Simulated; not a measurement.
# Ag10Sr2, PBE: a self-consistent calculation at fixed positions

Program: an electronic-structure code (development build), plane waves with its own PAW datasets. The cell is a slab in vacuum. It was generated, and needn't be a real material.

## Input

Lengths are in Å, energies in eV and positions fractional. Keys for the starting density, mixing and convergence are left out.

```yaml
crystal:
  lattice:
    - [4.605667, 0.0, 0.0]
    - [-0.251779, 5.537339, 0.0]
    - [0.0, 0.0, 25.36492804]
  atoms:
    - { symbol: Ag, position: [0.481715, 0.030656, 0.45835313] }
    - { symbol: Ag, position: [0.568837, 0.536067, 0.6537465] }
    - { symbol: Ag, position: [0.523258, 0.330764, 0.36695096] }
    - { symbol: Ag, position: [0.498434, 0.803138, 0.55144147] }
    - { symbol: Ag, position: [0.546486, 0.855554, 0.37491315] }
    - { symbol: Ag, position: [0.517698, 0.305595, 0.56399086] }
    - { symbol: Sr, position: [0.004035, 0.55882, 0.46280642] }
    - { symbol: Sr, position: [0.976708, 0.022645, 0.66489162] }
    - { symbol: Ag, position: [0.988061, 0.110523, 0.40387144] }
    - { symbol: Ag, position: [0.988981, 0.587196, 0.59139688] }
    - { symbol: Ag, position: [0.982781, 0.578744, 0.33510838] }
    - { symbol: Ag, position: [0.000747, 0.047169, 0.52819009] }
kpoints:
  mp_grid: { grid: [4, 3, 1], shift: [0.5, 0.5, 0.0] }
magnetization:
  spin_polarized: false
scf:
  occupations: { method: fermi_dirac }
  lower_state_search: "off"
hamiltonian:
  pseudopotentials: { kind: paw }
  xc: pbe
efield:
  axis: 3
  dipole_correction: true
basis:
  ecutwfc: 420
```

## Result

- Free energy: -82992.1769 eV per cell, -6916.0147 eV per atom (its zero depends on the PAW datasets)
- Energy extrapolated to zero smearing: -82992.0964 eV per cell
- Valence electrons: 210
- k-points at the start of the run: 6
- Spin: not polarised

Electrons near each atom are the smooth valence density's integral over a sphere (radii in Å: Ag 1.40, Sr 1.40). The spheres may overlap, only waves up to 11 Å⁻¹ are summed, and the values aren't ionic charges.

| Atom | Electrons |
|---|---|
| Ag 1 | 18.30 |
| Ag 2 | 18.10 |
| Ag 3 | 18.14 |
| Ag 4 | 18.19 |
| Ag 5 | 18.28 |
| Ag 6 | 18.13 |
| Sr 7 | 8.04 |
| Sr 8 | 7.94 |
| Ag 9 | 18.21 |
| Ag 10 | 18.18 |
| Ag 11 | 17.99 |
| Ag 12 | 18.12 |

Long-wave Fourier components of the smooth valence density, as its integral over the cell times exp(-iG·r), in electrons:

| h k l | d, Å | Re | Im |
|---|---|---|---|
| 0 0 1 | 25.365 | -164 | -10.5 |
| 0 0 2 | 12.682 | 61.8 | 10.6 |
| 0 0 3 | 8.455 | 26.9 | 3.46 |
| 0 0 4 | 6.341 | -54.4 | -24.9 |
| 0 1 0 | 5.537 | 2.07 | 1.96 |
| 0 1 1 | 5.410 | -17.9 | -10.1 |
| 0 1 -1 | 5.410 | -6.08 | 12.2 |
| 0 1 2 | 5.075 | 43.3 | 16.5 |
| 0 1 -2 | 5.075 | 20.1 | -29.6 |
| 0 0 5 | 5.073 | 29.6 | 41.2 |
| 0 1 3 | 4.632 | -55.5 | -22.7 |
| 0 1 -3 | 4.632 | -26.4 | 37.9 |
| 1 0 0 | 4.601 | -15.9 | 18.0 |
| 1 0 1 | 4.527 | 13.2 | -14.9 |

This state isn't known to be the ground state.
